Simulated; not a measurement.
# Cs4Ge2Se6, a composed functional: a self-consistent calculation at fixed positions

Program: an electronic-structure code (development build), plane waves with its own PAW datasets. The cell is a known structure type with other elements put in, at an estimated volume. It was generated, and needn't be a real material.

## Input

Lengths are in Å, energies in eV and positions fractional. Keys for the starting density, mixing and convergence are left out.

```yaml
crystal:
  lattice:
    - [0.0, 7.163408, 0.0]
    - [6.973367, -3.581704, 0.0]
    - [1.222795, 3.581704, -8.179017]
  atoms:
    - { symbol: Cs, position: [0.87773, 0.56934, 0.81388] }
    - { symbol: Cs, position: [0.12227, 0.43066, 0.18612] }
    - { symbol: Cs, position: [0.28174, 0.20058, 0.6371] }
    - { symbol: Cs, position: [0.71826, 0.79942, 0.3629] }
    - { symbol: Ge, position: [0.43522, 0.05449, 0.18405] }
    - { symbol: Ge, position: [0.56478, 0.94551, 0.81595] }
    - { symbol: Se, position: [0.7426, 0.0, 0.0] }
    - { symbol: Se, position: [0.2574, 0.0, 0.0] }
    - { symbol: Se, position: [0.5697, 0.364, 0.2246] }
    - { symbol: Se, position: [0.4303, 0.636, 0.7754] }
    - { symbol: Se, position: [0.2107, 0.8245, 0.4031] }
    - { symbol: Se, position: [0.7893, 0.1755, 0.5969] }
kpoints:
  mp_grid: { grid: [3, 3, 3], shift: [0.0, 0.5, 0.5] }
magnetization:
  spin_polarized: false
scf:
  occupations: { method: fermi_dirac }
  lower_state_search: "off"
hamiltonian:
  pseudopotentials: { kind: paw }
  xc: { exchange: { pbe: 0.28, rpw86: 0.72 }, correlation: pbesol }
basis:
  ecutwfc: 420
```

## Result

- Free energy: -64538.4198 eV per cell, -5378.2017 eV per atom (its zero depends on the PAW datasets)
- Energy extrapolated to zero smearing: -64538.4198 eV per cell
- Valence electrons: 160
- k-points at the start of the run: 10
- Spin: not polarised

Electrons near each atom are the smooth valence density's integral over a sphere (radii in Å: Cs 1.40, Ge 1.40, Se 1.40). The spheres may overlap, only waves up to 11 Å⁻¹ are summed, and the values aren't ionic charges.

| Atom | Electrons |
|---|---|
| Cs 1 | 6.68 |
| Cs 2 | 6.68 |
| Cs 3 | 6.68 |
| Cs 4 | 6.68 |
| Ge 5 | 13.37 |
| Ge 6 | 13.37 |
| Se 7 | 15.14 |
| Se 8 | 15.14 |
| Se 9 | 15.17 |
| Se 10 | 15.17 |
| Se 11 | 15.14 |
| Se 12 | 15.14 |

Long-wave Fourier components of the smooth valence density, as its integral over the cell times exp(-iG·r), in electrons:

| h k l | d, Å | Re | Im |
|---|---|---|---|
| 0 0 1 | 8.179 | 16.7 | 0.00 |
| 0 1 0 | 6.897 | 38.9 | 0.00 |
| 1 0 1 | 6.067 | -26.7 | 0.00 |
| 1 -1 0 | 6.067 | -26.7 | 0.00 |
| 1 0 0 | 5.794 | -36.3 | 0.00 |
| 1 -1 1 | 5.794 | -36.3 | 0.00 |
| 0 1 1 | 5.705 | 7.11 | 0.00 |
| 0 1 -1 | 4.926 | 26.5 | 0.00 |
| 1 0 2 | 4.286 | 39.0 | 0.00 |
| 1 -1 -1 | 4.286 | 39.0 | 0.00 |
| 0 0 2 | 4.090 | -12.7 | 0.00 |
| 1 -1 2 | 4.006 | -3.71 | 0.00 |
| 1 0 -1 | 4.006 | -3.71 | 0.00 |
| 1 1 1 | 3.875 | -14.7 | 0.00 |

This state isn't known to be the ground state.
